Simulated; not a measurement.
# Y2Ba2Fe4O9H, PBE: a self-consistent calculation at fixed positions

Program: an electronic-structure code (development build), plane waves with its own PAW datasets. The cell is a crystal's, with a point defect. It was generated, and needn't be a real material.

## Input

Lengths are in Å, energies in eV and positions fractional. Keys for the starting density, mixing and convergence are left out.

```yaml
crystal:
  lattice:
    - [4.016312, 3.996654, 0.015945]
    - [-4.038538, 4.018963, 0.016774]
    - [-0.000797, 0.031607, 7.780832]
  atoms:
    - { symbol: "Y", position: [0.004923, 0.015719, 0.502525] }
    - { symbol: "Y", position: [0.49866, 0.502249, 0.501115] }
    - { symbol: Ba, position: [0.98725, 0.986605, 0.00718] }
    - { symbol: Ba, position: [0.498646, 0.520846, 0.020031] }
    - { symbol: Fe, position: [0.508385, 0.99666, 0.262635] }
    - { symbol: Fe, position: [0.007176, 0.476681, 0.258282] }
    - { symbol: Fe, position: [0.519552, 0.99114, 0.735284] }
    - { symbol: Fe, position: [0.986035, 0.47589, 0.742149] }
    - { symbol: O, position: [0.520079, 0.997897, 0.00942] }
    - { symbol: O, position: [0.996349, 0.490799, 0.995111] }
    - { symbol: O, position: [0.758721, 0.255773, 0.308431] }
    - { symbol: O, position: [0.254482, 0.710395, 0.331208] }
    - { symbol: O, position: [0.763985, 0.256821, 0.675506] }
    - { symbol: O, position: [0.255684, 0.742589, 0.688773] }
    - { symbol: O, position: [0.276592, 0.267094, 0.308059] }
    - { symbol: O, position: [0.739081, 0.75463, 0.306286] }
    - { symbol: H, position: [0.249165, 0.235854, 0.683072] }
    - { symbol: O, position: [0.760593, 0.795869, 0.703456] }
kpoints:
  mp_grid: { grid: [3, 3, 3], shift: [0.5, 0.5, 0.0] }
magnetization:
  spin_polarized: false
scf:
  occupations: { method: fermi_dirac }
  lower_state_search: "off"
hamiltonian:
  pseudopotentials: { kind: paw }
  xc: pbe
basis:
  ecutwfc: 420
```

## Result

- Free energy: -42649.0709 eV per cell, -2369.3928 eV per atom (its zero depends on the PAW datasets)
- Energy extrapolated to zero smearing: -42648.6771 eV per cell
- Valence electrons: 161
- k-points at the start of the run: 14
- Spin: not polarised

Electrons near each atom are the smooth valence density's integral over a sphere (radii in Å: Y 1.40, Ba 1.40, Fe 1.40, O 0.95, H 0.66). The spheres may overlap, only waves up to 11 Å⁻¹ are summed, and the values aren't ionic charges.

| Atom | Electrons |
|---|---|
| Y 1 | 8.75 |
| Y 2 | 8.81 |
| Ba 3 | 7.37 |
| Ba 4 | 7.37 |
| Fe 5 | 15.87 |
| Fe 6 | 15.95 |
| Fe 7 | 15.97 |
| Fe 8 | 15.84 |
| O 9 | 5.59 |
| O 10 | 5.60 |
| O 11 | 5.64 |
| O 12 | 5.62 |
| O 13 | 5.67 |
| O 14 | 5.57 |
| O 15 | 5.63 |
| O 16 | 5.61 |
| H 17 | 0.62 |
| O 18 | 5.65 |

Long-wave Fourier components of the smooth valence density, as its integral over the cell times exp(-iG·r), in electrons:

| h k l | d, Å | Re | Im |
|---|---|---|---|
| 0 0 1 | 7.781 | -10.9 | -5.74 |
| 0 1 0 | 5.697 | -0.57 | 1.77 |
| 1 0 0 | 5.666 | -0.46 | 8.77 |
| 0 1 1 | 4.610 | -5.24 | 3.39 |
| 1 0 1 | 4.593 | -5.16 | 3.26 |
| 0 1 -1 | 4.584 | 4.73 | -2.40 |
| 1 0 -1 | 4.568 | 7.55 | -2.27 |
| 1 -1 0 | 4.027 | -41.9 | 12.3 |
| 1 1 0 | 4.008 | -33.0 | -0.68 |
| 0 0 2 | 3.890 | -42.9 | 0.80 |
| 1 -1 -1 | 3.577 | -7.25 | 3.86 |
| 1 -1 1 | 3.576 | -6.69 | -5.48 |
| 1 1 1 | 3.575 | -11.3 | 4.14 |
| 1 1 -1 | 3.551 | -14.9 | -3.51 |

This state isn't known to be the ground state.
